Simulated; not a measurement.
# Ni5Yb, r2SCAN +U with spin-orbit coupling: a self-consistent calculation at fixed positions

Program: an electronic-structure code (development build), plane waves with its own PAW datasets. The cell is strained, with displaced atoms. It was generated, and needn't be a real material.

## Input

Lengths are in Å, energies in eV and positions fractional. Keys for the starting density, mixing and convergence are left out.

```yaml
crystal:
  lattice:
    - [4.77447, -0.042481, -0.036831]
    - [-2.424024, 4.14498, 0.025726]
    - [-0.030106, 0.0069, 3.918402]
  atoms:
    - { symbol: Ni, position: [0.488321, 0.985012, 0.504122] }
    - { symbol: Ni, position: [0.500351, 0.481624, 0.494583] }
    - { symbol: Ni, position: [0.990568, 0.484986, 0.504545] }
    - { symbol: Yb, position: [0.982367, 0.99254, 0.976012] }
    - { symbol: Ni, position: [0.33116, 0.661198, 0.990855] }
    - { symbol: Ni, position: [0.670743, 0.336078, 0.007688] }
kpoints:
  mp_grid: { grid: [5, 5, 5], shift: [0.5, 0.5, 0.5] }
magnetization:
  noncollinear: true
  spin_orbit: true
scf:
  occupations: { method: gaussian, width: 0.0154 }
hamiltonian:
  pseudopotentials: { kind: paw_fr }
  xc: r2scan
  hubbard:
    projectors: all-electron-ortho-atomic
    sites: [{ species: Yb, l: f, u: 1.62, j: 0.56 }]
basis:
  ecutwfc: 500
```

## Result

- Free energy: -43001.5082 eV per cell, -7166.9180 eV per atom (its zero depends on the PAW datasets)
- Energy extrapolated to zero smearing: -43001.5076 eV per cell
- Valence electrons: 114
- k-points at the start of the run: 63
- Spin: spinor wavefunctions, with every site's spin moment under 0.01 μB

Electrons near each atom are the smooth valence density's integral over a sphere (radii in Å: Ni 1.38, Yb 1.40). The spheres may overlap, only waves up to 11 Å⁻¹ are summed, and the values aren't ionic charges.

| Atom | Electrons |
|---|---|
| Ni 1 | 17.96 |
| Ni 2 | 17.95 |
| Ni 3 | 18.00 |
| Yb 4 | 22.20 |
| Ni 5 | 17.96 |
| Ni 6 | 18.00 |

Eigenvalues of the Hubbard occupation matrices (spin and orbital together):

- Yb 4 4f: 0.92 0.92 0.94 0.94 0.95 0.95 0.97 0.97 1.00 1.00 1.00 1.00 1.00 1.00

Long-wave Fourier components of the smooth valence density, as its integral over the cell times exp(-iG·r), in electrons:

| h k l | d, Å | Re | Im |
|---|---|---|---|
| 1 -1 0 | 4.163 | -11.6 | 0.51 |
| 0 1 0 | 4.123 | -12.2 | -1.02 |
| 1 0 0 | 4.100 | -11.2 | 2.03 |
| 0 0 1 | 3.918 | 3.47 | 3.28 |
| 1 -1 -1 | 2.875 | 17.5 | 0.84 |
| 1 0 -1 | 2.849 | 15.1 | -0.82 |
| 0 1 1 | 2.845 | 13.7 | 4.87 |
| 0 1 -1 | 2.836 | 16.3 | -0.58 |
| 1 -1 1 | 2.832 | 14.4 | 3.17 |
| 1 0 1 | 2.816 | 16.9 | 4.74 |
| 1 -2 0 | 2.401 | 26.3 | 2.30 |
| 2 -1 0 | 2.387 | 25.7 | 3.70 |
| 1 1 0 | 2.364 | 25.7 | -0.23 |
| 2 -2 0 | 2.082 | 33.3 | -1.85 |

A later search on this cell and these settings reached a state 50 meV per atom lower, so the state above isn't the ground state.
